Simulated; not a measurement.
# Fe2Cl2Br2, PBE with on-site exact exchange: a self-consistent calculation at fixed positions

Program: an electronic-structure code (development build), plane waves with its own PAW datasets. The cell is a known structure type with other elements put in, at an estimated volume. It was generated, and needn't be a real material.

## Input

Lengths are in Å, energies in eV and positions fractional. Keys for the starting density, mixing and convergence are left out.

```yaml
crystal:
  lattice:
    - [4.31259312, 0.0, 0.0]
    - [0.0, 9.03248644, 0.0]
    - [0.0, 0.0, 3.76724432]
  symmetry: { detect: false, time_reversal: true }
  atoms:
    - { symbol: Fe, position: [0.25, 0.11568, 0.75], spin: 4.0 }
    - { symbol: Fe, position: [0.75, 0.88432, 0.25], spin: 4.0 }
    - { symbol: Cl, position: [0.25, 0.33003, 0.25] }
    - { symbol: Cl, position: [0.75, 0.66997, 0.75] }
    - { symbol: Br, position: [0.25, 0.95168, 0.25] }
    - { symbol: Br, position: [0.75, 0.04832, 0.75] }
kpoints:
  mp_grid: { grid: [4, 2, 5], shift: [0.5, 0.5, 0.5] }
magnetization:
  spin_polarized: true
scf:
  occupations: { method: gaussian, width: 0.0475 }
  lower_state_search: standard
hamiltonian:
  pseudopotentials: { kind: paw }
  xc: pbe
  hubbard:
    projectors: all-electron-ortho-atomic
    sites: [{ species: Fe, l: d, exx: { coeff: 0.1 } }]
basis:
  ecutwfc: 420
```

## Result

- Free energy: -16678.6307 eV per cell, -2779.7718 eV per atom (its zero depends on the PAW datasets)
- Energy extrapolated to zero smearing: -16678.6307 eV per cell
- Valence electrons: 60
- k-points at the start of the run: 20
- Spin: collinear
- Total spin moment of the cell: about 0.0 μB

Electrons near each atom are the smooth valence density's integral over a sphere (radii in Å: Fe 1.40, Cl 1.28, Br 1.40). The spheres may overlap, only waves up to 11 Å⁻¹ are summed, and the values aren't ionic charges. The spin moments are the program's own, from other spheres that don't overlap.

| Atom | Electrons | Spin moment, μB |
|---|---|---|
| Fe 1 | 15.70 | -3.21 |
| Fe 2 | 15.70 | 3.21 |
| Cl 3 | 6.10 | -0.13 |
| Cl 4 | 6.10 | 0.13 |
| Br 5 | 6.64 | 0.00 |
| Br 6 | 6.64 | 0.00 |

Long-wave Fourier components of the smooth valence density, as its integral over the cell times exp(-iG·r), in electrons:

| h k l | d, Å | Re | Im |
|---|---|---|---|
| 0 1 0 | 9.033 | 28.3 | 0.00 |
| 0 2 0 | 4.516 | 5.26 | 0.00 |
| 1 1 0 | 3.892 | -22.7 | 0.00 |
| 1 -1 0 | 3.892 | 22.7 | 0.00 |
| 0 1 1 | 3.477 | 10.8 | 0.00 |
| 0 1 -1 | 3.477 | -10.8 | 0.00 |
| 1 2 0 | 3.119 | -13.5 | 0.00 |
| 1 -2 0 | 3.119 | 13.5 | 0.00 |
| 0 3 0 | 3.011 | -2.28 | 0.00 |
| 0 2 1 | 2.893 | 30.6 | 0.00 |
| 0 2 -1 | 2.893 | -30.6 | 0.00 |
| 1 0 1 | 2.837 | 10.4 | 0.00 |
| 1 0 -1 | 2.837 | -10.4 | 0.00 |
| 1 1 1 | 2.707 | 14.3 | -0.08 |

This state isn't known to be the ground state.
